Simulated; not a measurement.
# SmO6K2Re, a composed functional: a self-consistent calculation at fixed positions

Program: an electronic-structure code (development build), plane waves with its own PAW datasets. The cell is a known structure type with other elements put in, at an estimated volume. It was generated, and needn't be a real material.

## Input

Lengths are in Å, energies in eV and positions fractional. Keys for the starting density, mixing and convergence are left out.

```yaml
crystal:
  lattice:
    - [0.0, 4.251532, 4.251532]
    - [4.251532, 0.0, 4.251532]
    - [4.251532, 4.251532, 0.0]
  atoms:
    - { symbol: Sm, position: [0.5, 0.5, 0.5] }
    - { symbol: O, position: [0.75, 0.25, 0.25] }
    - { symbol: O, position: [0.25, 0.75, 0.25] }
    - { symbol: O, position: [0.25, 0.75, 0.75] }
    - { symbol: O, position: [0.75, 0.25, 0.75] }
    - { symbol: O, position: [0.25, 0.25, 0.75] }
    - { symbol: O, position: [0.75, 0.75, 0.25] }
    - { symbol: K, position: [0.25, 0.25, 0.25] }
    - { symbol: K, position: [0.75, 0.75, 0.75] }
    - { symbol: Re, position: [0.0, 0.0, 0.0] }
kpoints:
  mp_grid: { grid: [4, 4, 4], shift: [0.0, 0.0, 0.0] }
magnetization:
  spin_polarized: false
scf:
  occupations: { method: tetrahedron }
  lower_state_search: "off"
hamiltonian:
  pseudopotentials: { kind: paw }
  xc: { exchange: b88, correlation: lyp }
basis:
  ecutwfc: 420
```

## Result

- Free energy: -25661.5855 eV per cell, -2566.1585 eV per atom (its zero depends on the PAW datasets)
- Valence electrons: 85
- k-points at the start of the run: 8
- Spin: not polarised

Electrons near each atom are the smooth valence density's integral over a sphere (radii in Å: Sm 1.40, O 0.95, K 1.40, Re 1.40). The spheres may overlap, only waves up to 11 Å⁻¹ are summed, and the values aren't ionic charges.

| Atom | Electrons |
|---|---|
| Sm 1 | 14.22 |
| O 2 | 5.60 |
| O 3 | 5.60 |
| O 4 | 5.60 |
| O 5 | 5.60 |
| O 6 | 5.60 |
| O 7 | 5.60 |
| K 8 | 7.85 |
| K 9 | 7.85 |
| Re 10 | 13.25 |

Long-wave Fourier components of the smooth valence density, as its integral over the cell times exp(-iG·r), in electrons:

| h k l | d, Å | Re | Im |
|---|---|---|---|
| 0 0 1 | 4.909 | -0.79 | 0.00 |
| 0 1 0 | 4.909 | -0.79 | 0.00 |
| 1 0 0 | 4.909 | -0.79 | 0.00 |
| 1 1 1 | 4.909 | -0.79 | 0.00 |
| 0 1 1 | 4.252 | 19.3 | 0.00 |
| 1 0 1 | 4.252 | 19.3 | 0.00 |
| 1 1 0 | 4.252 | 19.3 | 0.00 |
| 0 1 -1 | 3.006 | 17.7 | 0.00 |
| 1 0 -1 | 3.006 | 17.7 | 0.00 |
| 1 1 2 | 3.006 | 17.7 | 0.00 |
| 1 2 1 | 3.006 | 17.7 | 0.00 |
| 1 -1 0 | 3.006 | 17.7 | 0.00 |
| 2 1 1 | 3.006 | 17.7 | 0.00 |
| 0 1 2 | 2.564 | -0.59 | 0.00 |

This state isn't known to be the ground state.
